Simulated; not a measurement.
# Cu2FeC6N6, PBE: a self-consistent calculation at fixed positions

Program: an electronic-structure code (development build), plane waves with its own PAW datasets. The cell is strained, with displaced atoms. It was generated, and needn't be a real material.

## Input

Lengths are in Å, energies in eV and positions fractional. Keys for the starting density, mixing and convergence are left out.

```yaml
crystal:
  lattice:
    - [0.045829, 5.165259, 4.908209]
    - [5.21214, -0.042871, 4.996909]
    - [5.152715, 5.194534, 0.016554]
  atoms:
    - { symbol: Cu, position: [0.510252, 0.495684, 0.488247] }
    - { symbol: Cu, position: [0.261908, 0.239228, 0.252306] }
    - { symbol: Fe, position: [0.984126, 0.016861, 0.011599] }
    - { symbol: C, position: [0.804454, 0.20384, 0.189084] }
    - { symbol: C, position: [0.815646, 0.194756, 0.803641] }
    - { symbol: C, position: [0.193647, 0.827688, 0.808305] }
    - { symbol: C, position: [0.166992, 0.820806, 0.187963] }
    - { symbol: C, position: [0.81777, 0.818066, 0.186279] }
    - { symbol: C, position: [0.209286, 0.176966, 0.787033] }
    - { symbol: "N", position: [0.683204, 0.314073, 0.317462] }
    - { symbol: "N", position: [0.702341, 0.317407, 0.666188] }
    - { symbol: "N", position: [0.30834, 0.699661, 0.699016] }
    - { symbol: "N", position: [0.306634, 0.694574, 0.335756] }
    - { symbol: "N", position: [0.686459, 0.673479, 0.30978] }
    - { symbol: "N", position: [0.319647, 0.302142, 0.695395] }
kpoints:
  mp_grid: { grid: [3, 3, 3], shift: [0.0, 0.5, 0.0] }
magnetization:
  spin_polarized: false
scf:
  occupations: { method: fermi_dirac }
  lower_state_search: "off"
hamiltonian:
  pseudopotentials: { kind: paw }
  xc: pbe
basis:
  ecutwfc: 420
```

## Result

- Free energy: -21523.4904 eV per cell, -1434.8994 eV per atom (its zero depends on the PAW datasets)
- Energy extrapolated to zero smearing: -21523.3660 eV per cell
- Valence electrons: 108
- k-points at the start of the run: 14
- Spin: not polarised

Electrons near each atom are the smooth valence density's integral over a sphere (radii in Å: Cu 1.40, Fe 1.40, C 1.06, N 1.02). The spheres may overlap, only waves up to 11 Å⁻¹ are summed, and the values aren't ionic charges.

| Atom | Electrons |
|---|---|
| Cu 1 | 20.21 |
| Cu 2 | 17.64 |
| Fe 3 | 17.32 |
| C 4 | 4.37 |
| C 5 | 4.06 |
| C 6 | 4.32 |
| C 7 | 3.62 |
| C 8 | 3.97 |
| C 9 | 4.52 |
| N 10 | 5.26 |
| N 11 | 5.03 |
| N 12 | 5.15 |
| N 13 | 4.73 |
| N 14 | 5.03 |
| N 15 | 5.31 |

Long-wave Fourier components of the smooth valence density, as its integral over the cell times exp(-iG·r), in electrons:

| h k l | d, Å | Re | Im |
|---|---|---|---|
| 0 1 0 | 5.961 | -3.81 | -19.5 |
| 1 1 1 | 5.894 | -5.09 | 15.7 |
| 0 0 1 | 5.868 | -7.19 | -19.0 |
| 1 0 0 | 5.822 | -6.62 | -14.5 |
| 1 0 1 | 5.201 | 34.6 | 1.48 |
| 0 1 1 | 5.159 | 32.9 | -0.08 |
| 1 1 0 | 4.943 | 33.5 | -1.91 |
| 1 -1 0 | 3.667 | 37.4 | -3.49 |
| 1 1 2 | 3.658 | 39.0 | 1.00 |
| 0 1 -1 | 3.609 | 38.7 | -0.16 |
| 1 2 1 | 3.607 | 38.4 | -0.92 |
| 2 1 1 | 3.558 | 39.2 | -1.97 |
| 1 0 -1 | 3.533 | 36.5 | -0.67 |
| 1 -1 1 | 3.140 | -4.37 | -13.0 |

This state isn't known to be the ground state.
